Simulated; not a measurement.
# RuRb2Cl6, a composed functional: a self-consistent calculation at fixed positions

Program: an electronic-structure code (development build), plane waves with its own PAW datasets. The cell is a known structure type with other elements put in, at an estimated volume. It was generated, and needn't be a real material.

## Input

Lengths are in Å, energies in eV and positions fractional. Keys for the starting density, mixing and convergence are left out.

```yaml
crystal:
  lattice:
    - [0.0, 5.014359, 5.014359]
    - [5.014359, 0.0, 5.014359]
    - [5.014359, 5.014359, 0.0]
  atoms:
    - { symbol: Ru, position: [0.0, 0.0, 0.0] }
    - { symbol: Rb, position: [0.25, 0.25, 0.25] }
    - { symbol: Rb, position: [0.75, 0.75, 0.75] }
    - { symbol: Cl, position: [0.755, 0.245, 0.245] }
    - { symbol: Cl, position: [0.245, 0.755, 0.245] }
    - { symbol: Cl, position: [0.245, 0.755, 0.755] }
    - { symbol: Cl, position: [0.755, 0.245, 0.755] }
    - { symbol: Cl, position: [0.245, 0.245, 0.755] }
    - { symbol: Cl, position: [0.755, 0.755, 0.245] }
kpoints:
  mp_grid: { grid: [3, 3, 3], shift: [0.0, 0.0, 0.0] }
magnetization:
  spin_polarized: false
scf:
  occupations: { method: cold, width: 0.0283 }
  lower_state_search: "off"
hamiltonian:
  pseudopotentials: { kind: paw }
  xc:
    exchange: { pbe: { weight: 1.0, kappa: 0.749, mu: 0.1824 } }
    correlation: { pbe: { weight: 1.0, beta: 0.0605 } }
basis:
  ecutwfc: 420
```

## Result

- Free energy: -18788.8520 eV per cell, -2087.6502 eV per atom (its zero depends on the PAW datasets)
- Energy extrapolated to zero smearing: -18788.8496 eV per cell
- Valence electrons: 76
- k-points at the start of the run: 4
- Spin: not polarised

Electrons near each atom are the smooth valence density's integral over a sphere (radii in Å: Ru 1.40, Rb 1.40, Cl 1.28). The spheres may overlap, only waves up to 11 Å⁻¹ are summed, and the values aren't ionic charges.

| Atom | Electrons |
|---|---|
| Ru 1 | 14.77 |
| Rb 2 | 7.44 |
| Rb 3 | 7.44 |
| Cl 4 | 6.14 |
| Cl 5 | 6.14 |
| Cl 6 | 6.14 |
| Cl 7 | 6.14 |
| Cl 8 | 6.14 |
| Cl 9 | 6.14 |

Long-wave Fourier components of the smooth valence density, as its integral over the cell times exp(-iG·r), in electrons:

| h k l | d, Å | Re | Im |
|---|---|---|---|
| 0 0 1 | 5.790 | 14.7 | 0.00 |
| 0 1 0 | 5.790 | 14.7 | 0.00 |
| 1 0 0 | 5.790 | 14.7 | 0.00 |
| 1 1 1 | 5.790 | 14.7 | 0.00 |
| 0 1 1 | 5.014 | 10.9 | 0.00 |
| 1 0 1 | 5.014 | 10.9 | 0.00 |
| 1 1 0 | 5.014 | 10.9 | 0.00 |
| 0 1 -1 | 3.546 | 12.2 | 0.00 |
| 1 0 -1 | 3.546 | 12.2 | 0.00 |
| 1 1 2 | 3.546 | 12.2 | 0.00 |
| 1 2 1 | 3.546 | 12.2 | 0.00 |
| 1 -1 0 | 3.546 | 12.2 | 0.00 |
| 2 1 1 | 3.546 | 12.2 | 0.00 |
| 0 1 2 | 3.024 | 9.33 | 0.00 |

This state isn't known to be the ground state.
